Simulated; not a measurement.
# Tb2P2O8, r2SCAN: a self-consistent calculation at fixed positions

Program: an electronic-structure code (development build), plane waves with its own PAW datasets. The cell is a slab in vacuum. It was generated, and needn't be a real material.

## Input

Lengths are in Å, energies in eV and positions fractional. Keys for the starting density, mixing and convergence are left out.

```yaml
crystal:
  lattice:
    - [5.945224, 0.0, 0.0]
    - [2.030295, -5.654191, 0.0]
    - [0.0, 0.0, 20.45755267]
  atoms:
    - { symbol: Tb, position: [0.250601, 0.252429, 0.52931282] }
    - { symbol: Tb, position: [0.645441, 0.674387, 0.46819952] }
    - { symbol: P, position: [0.055678, 0.05817, 0.41549447] }
    - { symbol: P, position: [0.859948, 0.891495, 0.58450553] }
    - { symbol: O, position: [0.875617, 0.899248, 0.4190515] }
    - { symbol: O, position: [0.626193, 0.97093, 0.54707899] }
    - { symbol: O, position: [0.47845, 0.536941, 0.56838904] }
    - { symbol: O, position: [0.967657, 0.63783, 0.55091705] }
    - { symbol: O, position: [0.013854, 0.071502, 0.57841048] }
    - { symbol: O, position: [0.944578, 0.287911, 0.44327696] }
    - { symbol: O, position: [0.409464, 0.428129, 0.43110145] }
    - { symbol: O, position: [0.282395, 0.961221, 0.44457991] }
kpoints:
  mp_grid: { grid: [3, 3, 1], shift: [0.5, 0.5, 0.0] }
magnetization:
  spin_polarized: false
scf:
  occupations: { method: fermi_dirac }
  lower_state_search: standard
hamiltonian:
  pseudopotentials: { kind: paw }
  xc: r2scan
efield:
  axis: 3
  dipole_correction: true
basis:
  ecutwfc: 500
```

## Result

- Free energy: -25970.9958 eV per cell, -2164.2496 eV per atom (its zero depends on the PAW datasets)
- Energy extrapolated to zero smearing: -25970.7948 eV per cell
- Valence electrons: 96
- k-points at the start of the run: 5
- Spin: not polarised

Electrons near each atom are the smooth valence density's integral over a sphere (radii in Å: Tb 1.40, P 1.39, O 0.95). The spheres may overlap, only waves up to 11 Å⁻¹ are summed, and the values aren't ionic charges.

| Atom | Electrons |
|---|---|
| Tb 1 | 16.62 |
| Tb 2 | 16.61 |
| P 3 | 8.99 |
| P 4 | 7.54 |
| O 5 | 5.69 |
| O 6 | 5.95 |
| O 7 | 5.36 |
| O 8 | 5.83 |
| O 9 | 5.74 |
| O 10 | 6.01 |
| O 11 | 5.39 |
| O 12 | 6.07 |

Long-wave Fourier components of the smooth valence density, as its integral over the cell times exp(-iG·r), in electrons:

| h k l | d, Å | Re | Im |
|---|---|---|---|
| 0 0 1 | 20.458 | -89.0 | -0.87 |
| 0 0 2 | 10.229 | 70.1 | 1.45 |
| 0 0 3 | 6.819 | -44.2 | -1.53 |
| 0 1 0 | 5.654 | 3.19 | 0.12 |
| 1 0 0 | 5.595 | 0.49 | -0.58 |
| 0 1 1 | 5.450 | -0.02 | 0.27 |
| 0 1 -1 | 5.450 | -3.97 | -0.16 |
| 1 0 1 | 5.397 | 2.51 | 1.78 |
| 1 0 -1 | 5.397 | -1.18 | 0.01 |
| 0 0 4 | 5.114 | 17.7 | 1.06 |
| 0 1 2 | 4.949 | -5.13 | -1.07 |
| 0 1 -2 | 4.949 | 3.09 | 0.07 |
| 1 0 2 | 4.909 | -7.48 | -3.47 |
| 1 0 -2 | 4.909 | 0.32 | 0.14 |

This state isn't known to be the ground state.
